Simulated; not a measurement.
# SiLiGa, PBE: a self-consistent calculation at fixed positions

Program: an electronic-structure code (development build), plane waves with its own PAW datasets. The cell matches entry 1522611 of the Crystallography Open Database, at 1.023 times its volume per atom.

## Input

Lengths are in Å, energies in eV and positions fractional. Keys for the starting density, mixing and convergence are left out.

```yaml
crystal:
  lattice:
    - [0.0, 3.069107, 3.069107]
    - [3.069107, 0.0, 3.069107]
    - [3.069107, 3.069107, 0.0]
  atoms:
    - { symbol: Si, position: [0.5, 0.5, 0.5] }
    - { symbol: Li, position: [0.0, 0.0, 0.0] }
    - { symbol: Ga, position: [0.25, 0.25, 0.25] }
kpoints:
  mp_grid: { grid: [5, 5, 5], shift: [0.0, 0.0, 0.0] }
magnetization:
  spin_polarized: false
scf:
  occupations: { method: fermi_dirac }
  lower_state_search: "off"
hamiltonian:
  pseudopotentials: { kind: paw }
  xc: pbe
basis:
  ecutwfc: 420
```

## Result

- Free energy: -4623.7993 eV per cell, -1541.2664 eV per atom (its zero depends on the PAW datasets)
- Energy extrapolated to zero smearing: -4623.7925 eV per cell
- Valence electrons: 20
- k-points at the start of the run: 10
- Spin: not polarised

Electrons near each atom are the smooth valence density's integral over a sphere (radii in Å: Si 1.40, Li 1.40, Ga 1.40). The spheres may overlap, only waves up to 11 Å⁻¹ are summed, and the values aren't ionic charges.

| Atom | Electrons |
|---|---|
| Si 1 | 3.12 |
| Li 2 | 2.70 |
| Ga 3 | 12.04 |

Long-wave Fourier components of the smooth valence density, as its integral over the cell times exp(-iG·r), in electrons:

| h k l | d, Å | Re | Im |
|---|---|---|---|
| 0 0 1 | 3.544 | 0.39 | -9.87 |
| 0 1 0 | 3.544 | 0.39 | -9.87 |
| 1 0 0 | 3.544 | 0.39 | -9.87 |
| 1 1 1 | 3.544 | 0.39 | 9.87 |
| 0 1 1 | 3.069 | -6.24 | 0.00 |
| 1 0 1 | 3.069 | -6.24 | 0.00 |
| 1 1 0 | 3.069 | -6.24 | 0.00 |
| 0 1 -1 | 2.170 | 9.02 | 0.00 |
| 1 0 -1 | 2.170 | 9.02 | 0.00 |
| 1 1 2 | 2.170 | 9.02 | 0.00 |
| 1 2 1 | 2.170 | 9.02 | 0.00 |
| 1 -1 0 | 2.170 | 9.02 | 0.00 |
| 2 1 1 | 2.170 | 9.02 | 0.00 |
| 0 1 2 | 1.851 | 1.55 | 6.43 |

This state isn't known to be the ground state.
